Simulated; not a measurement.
# ScSi2, a composed functional: a self-consistent calculation at fixed positions

Program: an electronic-structure code (development build), plane waves with its own PAW datasets. The cell matches entry 1538810 of the Crystallography Open Database, at 1.013 times its volume per atom.

## Input

Lengths are in Å, energies in eV and positions fractional. Keys for the starting density, mixing and convergence are left out.

```yaml
crystal:
  lattice:
    - [1.838008, 3.18352, 0.0]
    - [-1.838008, 3.18352, 0.0]
    - [0.0, 0.0, 3.886935]
  atoms:
    - { symbol: Sc, position: [0.0, 0.0, 0.0] }
    - { symbol: Si, position: [0.3333, 0.3334, 0.5] }
    - { symbol: Si, position: [0.6666, 0.6667, 0.5] }
kpoints:
  mp_grid: { grid: [6, 6, 5], shift: [0.0, 0.0, 0.0] }
magnetization:
  spin_polarized: false
scf:
  occupations: { method: fermi_dirac }
  lower_state_search: "off"
hamiltonian:
  pseudopotentials: { kind: paw }
  xc: { exchange: r2scan, correlation: pbe }
basis:
  ecutwfc: 500
```

## Result

- Free energy: -3419.3198 eV per cell, -1139.7733 eV per atom (its zero depends on the PAW datasets)
- Energy extrapolated to zero smearing: -3419.2983 eV per cell
- Valence electrons: 19
- k-points at the start of the run: 39
- Spin: not polarised

Electrons near each atom are the smooth valence density's integral over a sphere (radii in Å: Sc 1.40, Si 1.40). The spheres may overlap, only waves up to 11 Å⁻¹ are summed, and the values aren't ionic charges.

| Atom | Electrons |
|---|---|
| Sc 1 | 9.64 |
| Si 2 | 4.28 |
| Si 3 | 4.28 |

Long-wave Fourier components of the smooth valence density, as its integral over the cell times exp(-iG·r), in electrons:

| h k l | d, Å | Re | Im |
|---|---|---|---|
| 0 0 1 | 3.887 | 3.78 | 0.00 |
| 1 0 0 | 3.183 | 5.31 | 0.00 |
| 0 1 0 | 3.183 | 5.31 | 0.00 |
| 1 1 0 | 3.183 | 5.31 | 0.00 |
| 0 1 1 | 2.463 | 5.74 | 0.00 |
| 0 1 -1 | 2.463 | 5.74 | 0.00 |
| 1 0 1 | 2.463 | 5.74 | 0.00 |
| 1 0 -1 | 2.463 | 5.74 | 0.00 |
| 1 1 1 | 2.463 | 5.74 | 0.00 |
| 1 1 -1 | 2.463 | 5.74 | 0.00 |
| 0 0 2 | 1.944 | 3.86 | 0.00 |
| 1 -1 0 | 1.838 | 3.33 | 0.00 |
| 2 1 0 | 1.838 | 3.33 | 0.00 |
| 1 2 0 | 1.838 | 3.33 | 0.00 |

This state isn't known to be the ground state.
